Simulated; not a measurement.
# Ag2Ge2Ca, PBE: a self-consistent calculation at fixed positions

Program: an electronic-structure code (development build), plane waves with its own PAW datasets. The cell is strained, with displaced atoms. It was generated, and needn't be a real material.

## Input

Lengths are in Å, energies in eV and positions fractional. Keys for the starting density, mixing and convergence are left out.

```yaml
crystal:
  lattice:
    - [0.014234, 4.16649, 0.065823]
    - [4.212399, 0.014234, -0.035526]
    - [2.158155, 2.007285, -5.168128]
  atoms:
    - { symbol: Ag, position: [0.745999, 0.213076, 0.505574] }
    - { symbol: Ag, position: [0.237425, 0.78611, 0.478749] }
    - { symbol: Ge, position: [0.368024, 0.388781, 0.247064] }
    - { symbol: Ge, position: [0.610283, 0.605923, 0.771253] }
    - { symbol: Ca, position: [0.010188, 0.002893, 0.007751] }
kpoints:
  mp_grid: { grid: [5, 5, 4], shift: [0.5, 0.0, 0.0] }
magnetization:
  spin_polarized: false
scf:
  occupations: { method: methfessel_paxton, width: 0.0109 }
  lower_state_search: "off"
hamiltonian:
  pseudopotentials: { kind: paw }
  xc: pbe
basis:
  ecutwfc: 420
```

## Result

- Free energy: -25588.5393 eV per cell, -5117.7079 eV per atom (its zero depends on the PAW datasets)
- Energy extrapolated to zero smearing: -25588.5393 eV per cell
- Valence electrons: 76
- k-points at the start of the run: 51
- Spin: not polarised

Electrons near each atom are the smooth valence density's integral over a sphere (radii in Å: Ag 1.40, Ge 1.40, Ca 1.40). The spheres may overlap, only waves up to 11 Å⁻¹ are summed, and the values aren't ionic charges.

| Atom | Electrons |
|---|---|
| Ag 1 | 18.46 |
| Ag 2 | 18.47 |
| Ge 3 | 13.39 |
| Ge 4 | 13.24 |
| Ca 5 | 8.50 |

Long-wave Fourier components of the smooth valence density, as its integral over the cell times exp(-iG·r), in electrons:

| h k l | d, Å | Re | Im |
|---|---|---|---|
| 0 0 1 | 5.181 | -22.8 | -2.10 |
| 0 1 1 | 3.925 | -12.7 | -0.06 |
| 1 0 0 | 3.908 | -8.38 | -1.49 |
| 0 1 0 | 3.878 | -3.64 | -0.39 |
| 1 0 1 | 3.822 | -12.8 | -1.27 |
| 1 1 1 | 2.972 | -0.05 | -2.79 |
| 1 -1 0 | 2.951 | 0.48 | -0.47 |
| 1 0 -1 | 2.701 | 17.8 | 1.36 |
| 0 1 2 | 2.694 | 18.6 | -1.64 |
| 0 1 -1 | 2.648 | 8.11 | 1.24 |
| 1 0 2 | 2.618 | 20.0 | -0.64 |
| 1 -1 -1 | 2.603 | 27.0 | 0.02 |
| 0 0 2 | 2.590 | 9.34 | 3.71 |
| 1 1 0 | 2.590 | 29.0 | 0.99 |

This state isn't known to be the ground state.
